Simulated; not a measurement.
# F6NaCoCs2, PBE +U: a self-consistent calculation at fixed positions

Program: an electronic-structure code (development build), plane waves with its own PAW datasets. The cell is a known structure type with other elements put in, at an estimated volume. It was generated, and needn't be a real material.

## Input

Lengths are in Å, energies in eV and positions fractional. Keys for the starting density, mixing and convergence are left out.

```yaml
crystal:
  lattice:
    - [0.0, 4.372528, 4.372528]
    - [4.372528, 0.0, 4.372528]
    - [4.372528, 4.372528, 0.0]
  atoms:
    - { symbol: F, position: [0.785, 0.215, 0.215] }
    - { symbol: F, position: [0.215, 0.785, 0.215] }
    - { symbol: F, position: [0.215, 0.785, 0.785] }
    - { symbol: F, position: [0.785, 0.215, 0.785] }
    - { symbol: F, position: [0.215, 0.215, 0.785] }
    - { symbol: F, position: [0.785, 0.785, 0.215] }
    - { symbol: Na, position: [0.5, 0.5, 0.5] }
    - { symbol: Co, position: [0.0, 0.0, 0.0], spin: 3.0 }
    - { symbol: Cs, position: [0.25, 0.25, 0.25] }
    - { symbol: Cs, position: [0.75, 0.75, 0.75] }
kpoints:
  mp_grid: { grid: [4, 4, 4], shift: [0.0, 0.0, 0.0] }
magnetization:
  spin_polarized: true
scf:
  occupations: { method: fermi_dirac, width: 0.0109 }
hamiltonian:
  pseudopotentials: { kind: paw }
  xc: pbe
  hubbard:
    sites: [{ species: Co, l: d, u_eff: 1.0 }]
    projectors: all-electron-ortho-atomic
basis:
  ecutwfc: 420
```

## Result

- Free energy: -22811.6572 eV per cell, -2281.1657 eV per atom (its zero depends on the PAW datasets)
- Energy extrapolated to zero smearing: -22811.6572 eV per cell
- Valence electrons: 86
- k-points at the start of the run: 36 (the crystal's symmetry wasn't imposed)
- Spin: collinear, with every site's spin moment under 0.01 μB

Electrons near each atom are the smooth valence density's integral over a sphere (radii in Å: F 0.96, Na 1.40, Co 1.39, Cs 1.40). The spheres may overlap, only waves up to 11 Å⁻¹ are summed, and the values aren't ionic charges.

| Atom | Electrons |
|---|---|
| F 1 | 6.70 |
| F 2 | 6.70 |
| F 3 | 6.70 |
| F 4 | 6.70 |
| F 5 | 6.70 |
| F 6 | 6.70 |
| Na 7 | 8.19 |
| Co 8 | 17.73 |
| Cs 9 | 6.74 |
| Cs 10 | 6.74 |

Eigenvalues of the Hubbard occupation matrices (spin up; spin down):

- Co 8 3d: 0.30 0.30 1.00 1.00 1.00; 0.30 0.30 1.00 1.00 1.00

Long-wave Fourier components of the smooth valence density, as the integral over the cell of the density times exp(-iG·r), in electrons:

| h k l | d, Å | Re | Im |
|---|---|---|---|
| 0 0 1 | 5.049 | 15.6 | 0.00 |
| 0 1 0 | 5.049 | 15.6 | 0.00 |
| 1 0 0 | 5.049 | 15.6 | 0.00 |
| 1 1 1 | 5.049 | 15.6 | 0.00 |
| 0 1 1 | 4.372 | 25.2 | 0.00 |
| 1 0 1 | 4.372 | 25.2 | 0.00 |
| 1 1 0 | 4.372 | 25.2 | 0.00 |
| 0 1 -1 | 3.092 | 16.5 | 0.00 |
| 1 0 -1 | 3.092 | 16.5 | 0.00 |
| 1 1 2 | 3.092 | 16.5 | 0.00 |
| 1 -1 0 | 3.092 | 16.5 | 0.00 |
| 1 2 1 | 3.092 | 16.5 | 0.00 |
| 2 1 1 | 3.092 | 16.5 | 0.00 |
| 0 1 2 | 2.637 | 3.43 | 0.00 |

This state isn't known to be the ground state.
